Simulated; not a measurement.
# Ca2Co2S2, PBE +U with spin-orbit coupling: a self-consistent calculation at fixed positions

Program: an electronic-structure code (development build), plane waves with its own PAW datasets. The cell is a known structure type with other elements put in, then strained and with its atoms displaced. It was generated, and needn't be a real material.

## Input

Lengths are in Å, energies in eV and positions fractional. Keys for the starting density, mixing and convergence are left out.

```yaml
crystal:
  lattice:
    - [4.005046, -0.00153, -0.003864]
    - [-0.00153, 3.883403, -0.011291]
    - [-0.007565, -0.022102, 7.786953]
  atoms:
    - { symbol: Ca, position: [0.99571, 0.006582, 0.241451] }
    - { symbol: Ca, position: [0.003953, 0.989204, 0.752743] }
    - { symbol: Co, position: [0.507136, 0.513585, 0.993253], spin: 3, spin_axis: [-0.00097, -0.00284, 1.0] }
    - { symbol: Co, position: [0.489156, 0.48857, 0.502767], spin: 3, spin_axis: [-0.00097, -0.00284, 1.0] }
    - { symbol: S, position: [0.023297, 0.493195, 0.999372] }
    - { symbol: S, position: [0.509224, 0.98805, 0.496755] }
kpoints:
  mp_grid: { grid: [5, 5, 3], shift: [0.0, 0.5, 0.5] }
magnetization:
  noncollinear: true
  spin_orbit: true
scf:
  occupations: { method: gaussian, width: 0.0557 }
hamiltonian:
  pseudopotentials: { kind: paw_fr }
  xc: pbe
  hubbard:
    projectors: all-electron-ortho-atomic
    sites: [{ species: Co, l: d, u_eff: 2.63 }]
basis:
  ecutwfc: 420
```

## Result

- Free energy: -15691.6074 eV per cell, -2615.2679 eV per atom (its zero depends on the PAW datasets)
- Energy extrapolated to zero smearing: -15691.6061 eV per cell
- Valence electrons: 66
- k-points at the start of the run: 75
- Spin: spinor wavefunctions
- Total spin moment of the cell: about (-0.1, -0.1, 2.3) μB

Electrons near each atom are the smooth valence density's integral over a sphere (radii in Å: Ca 1.40, Co 1.39, S 1.32). The spheres may overlap, only waves up to 11 Å⁻¹ are summed, and the values aren't ionic charges. The spin moments are the program's own, under a smooth weight round each atom that overlaps its neighbours', so an atom can show some of a neighbour's spin and they needn't add up to the total.

| Atom | Electrons | Spin moment (x, y, z), μB |
|---|---|---|
| Ca 1 | 8.49 | 0.00, 0.00, -0.03 |
| Ca 2 | 8.49 | 0.00, 0.00, -0.03 |
| Co 3 | 17.14 | -0.02, -0.03, 1.08 |
| Co 4 | 17.31 | -0.04, -0.02, 1.26 |
| S 5 | 6.02 | 0.00, 0.00, 0.04 |
| S 6 | 6.12 | 0.00, 0.00, 0.10 |

Eigenvalues of the Hubbard occupation matrices (spin and orbital together):

- Co 3 3d: 0.03 0.68 0.80 0.88 0.89 0.94 0.95 0.95 0.97 0.98
- Co 4 3d: 0.05 0.72 0.76 0.82 0.83 0.95 0.96 0.96 0.97 0.99

Long-wave Fourier components of the smooth valence density, as its integral over the cell times exp(-iG·r), in electrons:

| h k l | d, Å | Re | Im |
|---|---|---|---|
| 0 0 1 | 7.787 | 0.64 | 0.90 |
| 1 0 0 | 4.005 | -14.7 | -0.67 |
| 0 0 2 | 3.893 | 22.2 | 0.39 |
| 0 1 0 | 3.883 | -14.6 | 0.50 |
| 1 0 -1 | 3.564 | 6.86 | 1.58 |
| 1 0 1 | 3.559 | 7.50 | 0.12 |
| 0 1 -1 | 3.483 | -5.42 | 2.62 |
| 0 1 1 | 3.467 | -6.81 | 0.84 |
| 1 0 -2 | 2.794 | -34.6 | 0.57 |
| 1 -1 0 | 2.789 | 30.3 | 1.10 |
| 1 0 2 | 2.789 | -34.7 | -1.58 |
| 1 1 0 | 2.787 | 30.0 | 0.48 |
| 0 1 -2 | 2.757 | -34.2 | 0.99 |
| 0 1 2 | 2.742 | -34.4 | -0.81 |

This state isn't known to be the ground state.
